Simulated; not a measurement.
# Li2Rh2Sn8, PBE: a self-consistent calculation at fixed positions

Program: an electronic-structure code (development build), plane waves with its own PAW datasets. The cell is a slab in vacuum. It was generated, and needn't be a real material.

## Input

Lengths are in Å, energies in eV and positions fractional. Keys for the starting density, mixing and convergence are left out.

```yaml
crystal:
  lattice:
    - [7.356572, 0.0, 0.0]
    - [0.0035, -9.268416, 0.0]
    - [0.0, 0.0, 11.252463]
  atoms:
    - { symbol: Li, position: [0.267881, 0.68387, 0.214337] }
    - { symbol: Li, position: [0.257025, 0.177038, 0.20994] }
    - { symbol: Rh, position: [0.548197, 0.173062, 0.040473] }
    - { symbol: Rh, position: [0.566615, 0.671771, 0.049537] }
    - { symbol: Sn, position: [0.64355, 0.083499, 0.277003] }
    - { symbol: Sn, position: [0.369002, 0.931335, 0.06584] }
    - { symbol: Sn, position: [0.63354, 0.783151, 0.284869] }
    - { symbol: Sn, position: [0.535135, 0.432906, 0.187247] }
    - { symbol: Sn, position: [0.010015, 0.891317, 0.237202] }
    - { symbol: Sn, position: [0.888324, 0.581558, 0.131128] }
    - { symbol: Sn, position: [0.760884, 0.934867, 0.016108] }
    - { symbol: Sn, position: [0.894538, 0.256299, 0.150379] }
kpoints:
  mp_grid: { grid: [3, 2, 1], shift: [0.0, 0.0, 0.0] }
magnetization:
  spin_polarized: false
scf:
  occupations: { method: fermi_dirac }
  lower_state_search: "off"
hamiltonian:
  pseudopotentials: { kind: paw }
  xc: pbe
basis:
  ecutwfc: 420
```

## Result

- Free energy: -61405.6757 eV per cell, -5117.1396 eV per atom (its zero depends on the PAW datasets)
- Energy extrapolated to zero smearing: -61405.5592 eV per cell
- Valence electrons: 152
- k-points at the start of the run: 4
- Spin: not polarised

Electrons near each atom are the smooth valence density's integral over a sphere (radii in Å: Li 1.40, Rh 1.40, Sn 1.40). The spheres may overlap, only waves up to 11 Å⁻¹ are summed, and the values aren't ionic charges.

| Atom | Electrons |
|---|---|
| Li 1 | 2.58 |
| Li 2 | 2.51 |
| Rh 3 | 16.12 |
| Rh 4 | 16.14 |
| Sn 5 | 12.24 |
| Sn 6 | 12.23 |
| Sn 7 | 12.22 |
| Sn 8 | 12.17 |
| Sn 9 | 12.17 |
| Sn 10 | 12.19 |
| Sn 11 | 12.17 |
| Sn 12 | 12.19 |

Long-wave Fourier components of the smooth valence density, as its integral over the cell times exp(-iG·r), in electrons:

| h k l | d, Å | Re | Im |
|---|---|---|---|
| 0 0 1 | 11.252 | 76.3 | -93.7 |
| 0 1 0 | 9.268 | 24.1 | 13.1 |
| 1 0 0 | 7.357 | -33.8 | 46.2 |
| 0 1 1 | 7.154 | 14.9 | -6.02 |
| 0 1 -1 | 7.154 | 1.47 | 12.6 |
| 1 0 1 | 6.157 | 4.65 | 31.0 |
| 1 0 -1 | 6.157 | -49.9 | 8.71 |
| 1 1 0 | 5.763 | -4.53 | 2.53 |
| 1 -1 0 | 5.761 | -1.91 | 1.34 |
| 0 0 2 | 5.626 | -5.94 | -53.3 |
| 1 1 1 | 5.130 | -4.03 | -8.83 |
| 1 1 -1 | 5.130 | -5.66 | -1.90 |
| 1 -1 1 | 5.128 | -8.05 | -4.63 |
| 1 -1 -1 | 5.128 | -3.63 | -2.22 |

This state isn't known to be the ground state.
